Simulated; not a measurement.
# NiBi2, r2SCAN: a self-consistent calculation at fixed positions

Program: an electronic-structure code (development build), plane waves with its own PAW datasets. The system is an isolated atom, molecule or cluster in a periodic box.

## Input

Lengths are in Å, energies in eV and positions fractional. Keys for the starting density, mixing and convergence are left out.

```yaml
crystal:
  lattice:
    - [15.204189, 0.0, 0.0]
    - [0.0, 11.732008, 0.0]
    - [0.0, 0.0, 12.572021]
  atoms:
    - { symbol: Ni, position: [0.516684506, 0.47012528, 0.564614036] }
    - { symbol: Bi, position: [0.36001142, 0.466559642, 0.500745203] }
    - { symbol: Bi, position: [0.63998858, 0.533440358, 0.435385964] }
kpoints:
  mp_grid: { grid: [1, 1, 1], shift: [0.0, 0.0, 0.0] }
magnetization:
  spin_polarized: false
scf:
  occupations: { method: fermi_dirac }
  lower_state_search: "off"
hamiltonian:
  pseudopotentials: { kind: paw }
  xc: r2scan
basis:
  ecutwfc: 500
```

## Result

- Free energy: -30660.6689 eV per cell, -10220.2230 eV per atom (its zero depends on the PAW datasets)
- Energy extrapolated to zero smearing: -30660.4859 eV per cell
- Valence electrons: 48
- k-points at the start of the run: 1
- Spin: not polarised

Electrons near each atom are the smooth valence density's integral over a sphere (radii in Å: Ni 1.38, Bi 1.40). The spheres may overlap, only waves up to 11 Å⁻¹ are summed, and the values aren't ionic charges.

| Atom | Electrons |
|---|---|
| Ni 1 | 17.23 |
| Bi 2 | 12.74 |
| Bi 3 | 12.72 |

Long-wave Fourier components of the smooth valence density, as its integral over the cell times exp(-iG·r), in electrons:

| h k l | d, Å | Re | Im |
|---|---|---|---|
| 1 0 0 | 15.204 | -36.3 | 1.86 |
| 0 0 1 | 12.572 | -43.7 | 1.36 |
| 0 1 0 | 11.732 | -45.2 | -3.27 |
| 1 0 1 | 9.689 | 36.6 | -4.18 |
| 1 0 -1 | 9.689 | 29.5 | 2.56 |
| 1 1 0 | 9.288 | 30.2 | 1.44 |
| 1 -1 0 | 9.288 | 38.4 | -4.99 |
| 0 1 1 | 8.577 | 43.6 | 1.73 |
| 0 1 -1 | 8.577 | 38.8 | 4.68 |
| 2 0 0 | 7.602 | 11.9 | -3.55 |
| 1 1 1 | 7.471 | -32.7 | 2.04 |
| 1 1 -1 | 7.471 | -22.3 | -6.55 |
| 1 -1 1 | 7.471 | -36.3 | 6.24 |
| 1 -1 -1 | 7.471 | -33.6 | 1.48 |

This state isn't known to be the ground state.
